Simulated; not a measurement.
# B4TmCe, PBE: a self-consistent calculation at fixed positions

Program: an electronic-structure code (development build), plane waves with its own PAW datasets. The cell is a crystal's, with a point defect. It was generated, and needn't be a real material.

## Input

Lengths are in Å, energies in eV and positions fractional. Keys for the starting density, mixing and convergence are left out.

```yaml
crystal:
  lattice:
    - [4.922431, 2.85888, 0.020662]
    - [-1.639069, 2.855864, -0.017589]
    - [0.022002, -0.010662, 3.780482]
  atoms:
    - { symbol: B, position: [0.156324, 0.50158, 0.497613] }
    - { symbol: B, position: [0.684685, 0.006075, 0.504365] }
    - { symbol: B, position: [0.32646, 0.97882, 0.510811] }
    - { symbol: B, position: [0.833853, 0.480864, 0.483078] }
    - { symbol: Tm, position: [0.006397, 0.995102, 0.955089] }
    - { symbol: Ce, position: [0.507791, 0.523481, 0.998079] }
kpoints:
  mp_grid: { grid: [3, 6, 5], shift: [0.5, 0.0, 0.0] }
magnetization:
  spin_polarized: false
scf:
  occupations: { method: fermi_dirac }
  lower_state_search: "off"
hamiltonian:
  pseudopotentials: { kind: paw }
  xc: pbe
basis:
  ecutwfc: 420
```

## Result

- Free energy: -20112.8032 eV per cell, -3352.1339 eV per atom (its zero depends on the PAW datasets)
- Energy extrapolated to zero smearing: -20112.6159 eV per cell
- Valence electrons: 47
- k-points at the start of the run: 46
- Spin: not polarised

Electrons near each atom are the smooth valence density's integral over a sphere (radii in Å: B 1.15, Tm 1.40, Ce 1.40). The spheres may overlap, only waves up to 11 Å⁻¹ are summed, and the values aren't ionic charges.

| Atom | Electrons |
|---|---|
| B 1 | 3.00 |
| B 2 | 3.01 |
| B 3 | 2.95 |
| B 4 | 3.08 |
| Tm 5 | 21.22 |
| Ce 6 | 9.63 |

Long-wave Fourier components of the smooth valence density, as its integral over the cell times exp(-iG·r), in electrons:

| h k l | d, Å | Re | Im |
|---|---|---|---|
| 1 0 0 | 5.692 | 11.8 | -0.22 |
| 0 0 1 | 3.780 | 16.0 | 5.03 |
| 0 1 0 | 3.293 | 11.3 | 1.26 |
| 1 0 1 | 3.160 | 10.7 | 3.82 |
| 1 0 -1 | 3.139 | 9.92 | -4.77 |
| 1 1 0 | 2.857 | 17.2 | -1.09 |
| 2 0 0 | 2.846 | 16.5 | -1.59 |
| 1 -1 0 | 2.844 | 16.4 | -0.53 |
| 0 1 -1 | 2.496 | 10.6 | -3.21 |
| 0 1 1 | 2.470 | 10.2 | 4.89 |
| 1 -1 1 | 2.287 | 16.8 | 2.89 |
| 1 1 -1 | 2.285 | 16.1 | -4.14 |
| 2 0 1 | 2.282 | 16.9 | 2.36 |
| 1 1 1 | 2.273 | 16.0 | 3.14 |

This state isn't known to be the ground state.
